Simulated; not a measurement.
# ReO6Sr2, r2SCAN: a self-consistent calculation at fixed positions

Program: an electronic-structure code (development build), plane waves with its own PAW datasets. The cell is a crystal's, with a point defect. It was generated, and needn't be a real material.

## Input

Lengths are in Å, energies in eV and positions fractional. Keys for the starting density, mixing and convergence are left out.

```yaml
crystal:
  lattice:
    - [0.125385, 5.408455, -0.047961]
    - [5.652089, 0.125385, 0.040487]
    - [2.859946, 2.801027, -4.041845]
  atoms:
    - { symbol: Re, position: [0.998188, 0.007712, 0.020845] }
    - { symbol: O, position: [0.257175, 0.262914, 0.988799] }
    - { symbol: O, position: [0.227491, 0.777406, 0.977819] }
    - { symbol: O, position: [0.755208, 0.766461, 0.007752] }
    - { symbol: O, position: [0.736302, 0.258014, 0.037693] }
    - { symbol: O, position: [0.262714, 0.261568, 0.490419] }
    - { symbol: O, position: [0.751008, 0.768663, 0.492407] }
    - { symbol: Sr, position: [0.727917, 0.233915, 0.536175] }
    - { symbol: Sr, position: [0.268723, 0.739565, 0.503991] }
kpoints:
  mp_grid: { grid: [4, 4, 5], shift: [0.0, 0.0, 0.0] }
magnetization:
  spin_polarized: false
scf:
  occupations: { method: fermi_dirac }
  lower_state_search: "off"
hamiltonian:
  pseudopotentials: { kind: paw }
  xc: r2scan
basis:
  ecutwfc: 500
```

## Result

- Free energy: -21405.4851 eV per cell, -2378.3872 eV per atom (its zero depends on the PAW datasets)
- Energy extrapolated to zero smearing: -21405.3873 eV per cell
- Valence electrons: 71
- k-points at the start of the run: 42
- Spin: not polarised

Electrons near each atom are the smooth valence density's integral over a sphere (radii in Å: Re 1.40, O 0.95, Sr 1.40). The spheres may overlap, only waves up to 11 Å⁻¹ are summed, and the values aren't ionic charges.

| Atom | Electrons |
|---|---|
| Re 1 | 14.61 |
| O 2 | 5.64 |
| O 3 | 5.75 |
| O 4 | 5.62 |
| O 5 | 5.59 |
| O 6 | 5.53 |
| O 7 | 5.67 |
| Sr 8 | 8.00 |
| Sr 9 | 8.00 |

Long-wave Fourier components of the smooth valence density, as its integral over the cell times exp(-iG·r), in electrons:

| h k l | d, Å | Re | Im |
|---|---|---|---|
| 0 1 0 | 4.660 | 12.2 | -0.64 |
| 0 1 1 | 4.596 | 10.9 | -1.81 |
| 1 0 1 | 4.528 | 14.3 | -1.15 |
| 1 0 0 | 4.454 | 8.80 | 0.18 |
| 0 0 1 | 4.037 | 8.11 | -0.70 |
| 1 1 1 | 3.996 | 8.01 | -1.41 |
| 1 -1 0 | 3.818 | 8.61 | 0.30 |
| 1 1 2 | 2.844 | 6.67 | -3.18 |
| 1 1 0 | 2.836 | 7.49 | 2.88 |
| 0 2 1 | 2.824 | 7.70 | 1.27 |
| 1 -1 1 | 2.806 | 7.78 | -4.03 |
| 1 -1 -1 | 2.743 | 7.09 | -0.09 |
| 2 0 1 | 2.702 | 7.10 | -2.76 |
| 0 1 -1 | 2.444 | 6.73 | 0.33 |

This state isn't known to be the ground state.
